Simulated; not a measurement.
# Ni2La2, r2SCAN +U: a self-consistent calculation at fixed positions

Program: an electronic-structure code (development build), plane waves with its own PAW datasets. The cell is a known structure type with other elements put in, at an estimated volume. It was generated, and needn't be a real material.

## Input

Lengths are in Å, energies in eV and positions fractional. Keys for the starting density, mixing and convergence are left out.

```yaml
crystal:
  lattice:
    - [3.76290656, 0.0, 0.0]
    - [-1.88145328, 3.25877572, 0.0]
    - [0.0, 0.0, 5.86683755]
  atoms:
    - { symbol: Ni, position: [0.0, 0.0, 0.0] }
    - { symbol: Ni, position: [0.0, 0.0, 0.5] }
    - { symbol: La, position: [0.3333, 0.6667, 0.25] }
    - { symbol: La, position: [0.6666, 0.3333, 0.75] }
kpoints:
  mp_grid: { grid: [6, 6, 3], shift: [0.0, 0.0, 0.5] }
magnetization:
  spin_polarized: false
scf:
  occupations: { method: gaussian, width: 0.0707 }
  lower_state_search: "off"
hamiltonian:
  pseudopotentials: { kind: paw }
  xc: r2scan
  hubbard: { projectors: atomic, sites: [{ species: Ni, l: d, u_eff: 1.44 }] }
basis:
  ecutwfc: 500
```

## Result

- Free energy: -24217.5394 eV per cell, -6054.3849 eV per atom (its zero depends on the PAW datasets)
- Energy extrapolated to zero smearing: -24217.5307 eV per cell
- Valence electrons: 58
- k-points at the start of the run: 26
- Spin: not polarised

Electrons near each atom are the smooth valence density's integral over a sphere (radii in Å: Ni 1.38, La 1.40). The spheres may overlap, only waves up to 11 Å⁻¹ are summed, and the values aren't ionic charges.

| Atom | Electrons |
|---|---|
| Ni 1 | 18.22 |
| Ni 2 | 18.22 |
| La 3 | 8.73 |
| La 4 | 8.73 |

Eigenvalues of the Hubbard occupation matrices (for one spin):

- Ni 1 3d: 0.91 0.91 0.91 0.94 0.94
- Ni 2 3d: 0.91 0.91 0.91 0.94 0.94

Long-wave Fourier components of the smooth valence density, as the integral over the cell of the density times exp(-iG·r), in electrons:

| h k l | d, Å | Re | Im |
|---|---|---|---|
| 0 1 0 | 3.259 | 23.9 | 0.00 |
| 1 0 0 | 3.259 | 23.9 | 0.00 |
| 1 -1 0 | 3.259 | 23.9 | 0.00 |
| 0 0 2 | 2.933 | 19.4 | 0.00 |
| 0 1 1 | 2.849 | 6.40 | 0.00 |
| 0 1 -1 | 2.849 | -6.40 | 0.00 |
| 1 0 1 | 2.849 | -6.39 | 0.00 |
| 1 0 -1 | 2.849 | 6.39 | 0.00 |
| 1 -1 1 | 2.849 | 6.39 | 0.00 |
| 1 -1 -1 | 2.849 | -6.39 | 0.00 |
| 0 1 2 | 2.180 | 24.4 | 0.00 |
| 0 1 -2 | 2.180 | 24.4 | 0.00 |
| 1 0 2 | 2.180 | 24.4 | 0.00 |
| 1 0 -2 | 2.180 | 24.4 | 0.00 |

This state isn't known to be the ground state. Spin polarisation was switched off, and a magnetic state may lie much lower.
